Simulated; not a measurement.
# Pb2W2O8, a composed functional: a self-consistent calculation at fixed positions

Program: an electronic-structure code (development build), plane waves with its own PAW datasets. The cell matches entry 9009811 of the Crystallography Open Database, at 1.033 times its volume per atom.

## Input

Lengths are in Å, energies in eV and positions fractional. Keys for the starting density, mixing and convergence are left out.

```yaml
crystal:
  lattice:
    - [-2.76445949, 2.76445949, 6.09689214]
    - [2.76445949, -2.76445949, 6.09689214]
    - [2.76445949, 2.76445949, -6.09689214]
  atoms:
    - { symbol: Pb, position: [0.875, 0.625, 0.25] }
    - { symbol: Pb, position: [0.125, 0.375, 0.75] }
    - { symbol: W, position: [0.375, 0.125, 0.25] }
    - { symbol: W, position: [0.625, 0.875, 0.75] }
    - { symbol: O, position: [0.1552, 0.2747, 0.3439] }
    - { symbol: O, position: [0.7747, 0.9308, 0.1195] }
    - { symbol: O, position: [0.4308, 0.8113, 0.1561] }
    - { symbol: O, position: [0.3113, 0.6552, 0.3805] }
    - { symbol: O, position: [0.8448, 0.7253, 0.6561] }
    - { symbol: O, position: [0.2253, 0.0692, 0.8805] }
    - { symbol: O, position: [0.5692, 0.1887, 0.8439] }
    - { symbol: O, position: [0.6887, 0.3448, 0.6195] }
kpoints:
  mp_grid: { grid: [4, 4, 5], shift: [0.0, 0.0, 0.0] }
magnetization:
  spin_polarized: true
scf:
  occupations: { method: methfessel_paxton, width: 0.148 }
hamiltonian:
  pseudopotentials: { kind: paw }
  xc:
    exchange: { pbe: { weight: 1.0, kappa: 0.832, mu: 0.1235 } }
    correlation: { pbe: 1.0 }
basis:
  ecutwfc: 420
```

## Result

- Free energy: -48441.7794 eV per cell, -4036.8149 eV per atom (its zero depends on the PAW datasets)
- Energy extrapolated to zero smearing: -48441.7794 eV per cell
- Valence electrons: 104
- k-points at the start of the run: 42
- Spin: collinear, with every site's spin moment under 0.01 μB

Electrons near each atom are the smooth valence density's integral over a sphere (radii in Å: Pb 1.40, W 1.40, O 0.95). The spheres may overlap, only waves up to 11 Å⁻¹ are summed, and the values aren't ionic charges.

| Atom | Electrons |
|---|---|
| Pb 1 | 11.72 |
| Pb 2 | 11.72 |
| W 3 | 13.93 |
| W 4 | 13.93 |
| O 5 | 5.71 |
| O 6 | 5.71 |
| O 7 | 5.71 |
| O 8 | 5.71 |
| O 9 | 5.71 |
| O 10 | 5.71 |
| O 11 | 5.71 |
| O 12 | 5.71 |

Long-wave Fourier components of the smooth valence density, as its integral over the cell times exp(-iG·r), in electrons:

| h k l | d, Å | Re | Im |
|---|---|---|---|
| 1 0 0 | 5.035 | -6.03 | 0.00 |
| 0 1 0 | 5.035 | 6.03 | 0.00 |
| 0 1 -1 | 5.035 | 6.03 | 0.00 |
| 1 0 -1 | 5.035 | 6.03 | 0.00 |
| 0 2 -1 | 3.291 | 33.3 | 0.00 |
| 1 1 0 | 3.291 | -33.3 | 0.00 |
| 1 1 -2 | 3.291 | 33.3 | 0.00 |
| 2 0 -1 | 3.291 | -33.3 | 0.00 |
| 1 2 -1 | 3.275 | -6.99 | 0.00 |
| 1 2 -2 | 3.275 | 6.99 | 0.00 |
| 2 1 -1 | 3.275 | -6.99 | 0.00 |
| 2 1 -2 | 3.275 | -6.99 | 0.00 |
| 2 2 -2 | 3.048 | -12.7 | 0.00 |
| 1 -1 1 | 2.764 | -7.63 | 0.00 |

This state isn't known to be the ground state.
